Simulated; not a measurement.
# Pt4Ge4FI3, a composed functional: a self-consistent calculation at fixed positions

Program: an electronic-structure code (development build), plane waves with its own PAW datasets. The cell is a crystal's, with a point defect. It was generated, and needn't be a real material.

## Input

Lengths are in Å, energies in eV and positions fractional. Keys for the starting density, mixing and convergence are left out.

```yaml
crystal:
  lattice:
    - [7.433113, -0.066486, 0.114614]
    - [-0.040957, 4.730624, 0.121445]
    - [0.119936, 0.206297, 7.964726]
  atoms:
    - { symbol: Pt, position: [0.292185, 0.263915, 0.401405] }
    - { symbol: Pt, position: [0.228127, 0.797238, 0.896684] }
    - { symbol: Pt, position: [0.805438, 0.210803, 0.123317] }
    - { symbol: Pt, position: [0.687296, 0.750593, 0.621661] }
    - { symbol: Ge, position: [0.169282, 0.265211, 0.064409] }
    - { symbol: Ge, position: [0.34321, 0.751628, 0.582597] }
    - { symbol: Ge, position: [0.651218, 0.273852, 0.417782] }
    - { symbol: Ge, position: [0.868181, 0.763527, 0.923477] }
    - { symbol: F, position: [0.998872, 0.300043, 0.69405] }
    - { symbol: I, position: [0.48748, 0.791992, 0.173181] }
    - { symbol: I, position: [0.498436, 0.275137, 0.828238] }
    - { symbol: I, position: [0.983057, 0.711144, 0.313986] }
kpoints:
  mp_grid: { grid: [3, 4, 3], shift: [0.0, 0.0, 0.0] }
magnetization:
  spin_polarized: false
scf:
  occupations: { method: fermi_dirac }
  lower_state_search: "off"
hamiltonian:
  pseudopotentials: { kind: paw }
  xc:
    exchange: { pbe: { weight: 1.0, kappa: 0.454, mu: 0.1655 } }
    correlation: pbe
total_charge: -1
basis:
  ecutwfc: 420
```

## Result

- Free energy: -89910.0560 eV per cell, -7492.5047 eV per atom (its zero depends on the PAW datasets)
- Energy extrapolated to zero smearing: -89909.9464 eV per cell
- Valence electrons: 187
- k-points at the start of the run: 19
- Spin: not polarised

Electrons near each atom are the smooth valence density's integral over a sphere (radii in Å: Pt 1.40, Ge 1.40, F 0.96, I 1.40). The spheres may overlap, only waves up to 11 Å⁻¹ are summed, and the values aren't ionic charges.

| Atom | Electrons |
|---|---|
| Pt 1 | 16.76 |
| Pt 2 | 16.88 |
| Pt 3 | 16.84 |
| Pt 4 | 16.78 |
| Ge 5 | 12.63 |
| Ge 6 | 12.69 |
| Ge 7 | 12.63 |
| Ge 8 | 12.53 |
| F 9 | 6.55 |
| I 10 | 15.02 |
| I 11 | 15.03 |
| I 12 | 14.99 |

Long-wave Fourier components of the smooth valence density, as its integral over the cell times exp(-iG·r), in electrons:

| h k l | d, Å | Re | Im |
|---|---|---|---|
| 0 0 1 | 7.954 | 6.54 | -6.69 |
| 1 0 0 | 7.430 | -10.9 | -3.25 |
| 1 0 1 | 5.516 | 19.6 | -11.9 |
| 1 0 -1 | 5.347 | 13.6 | 6.26 |
| 0 1 0 | 4.725 | 0.97 | 6.46 |
| 0 1 1 | 4.158 | -6.28 | -2.33 |
| 1 -1 0 | 4.021 | -2.83 | -4.26 |
| 0 0 2 | 3.977 | 6.71 | 4.65 |
| 0 1 -1 | 3.973 | 26.0 | -0.03 |
| 1 1 0 | 3.954 | -3.52 | 4.16 |
| 2 0 0 | 3.715 | -15.1 | 8.03 |
| 1 -1 -1 | 3.629 | -11.2 | -3.34 |
| 1 1 1 | 3.628 | 9.52 | 2.35 |
| 1 0 2 | 3.553 | 18.3 | -3.61 |

This state isn't known to be the ground state.
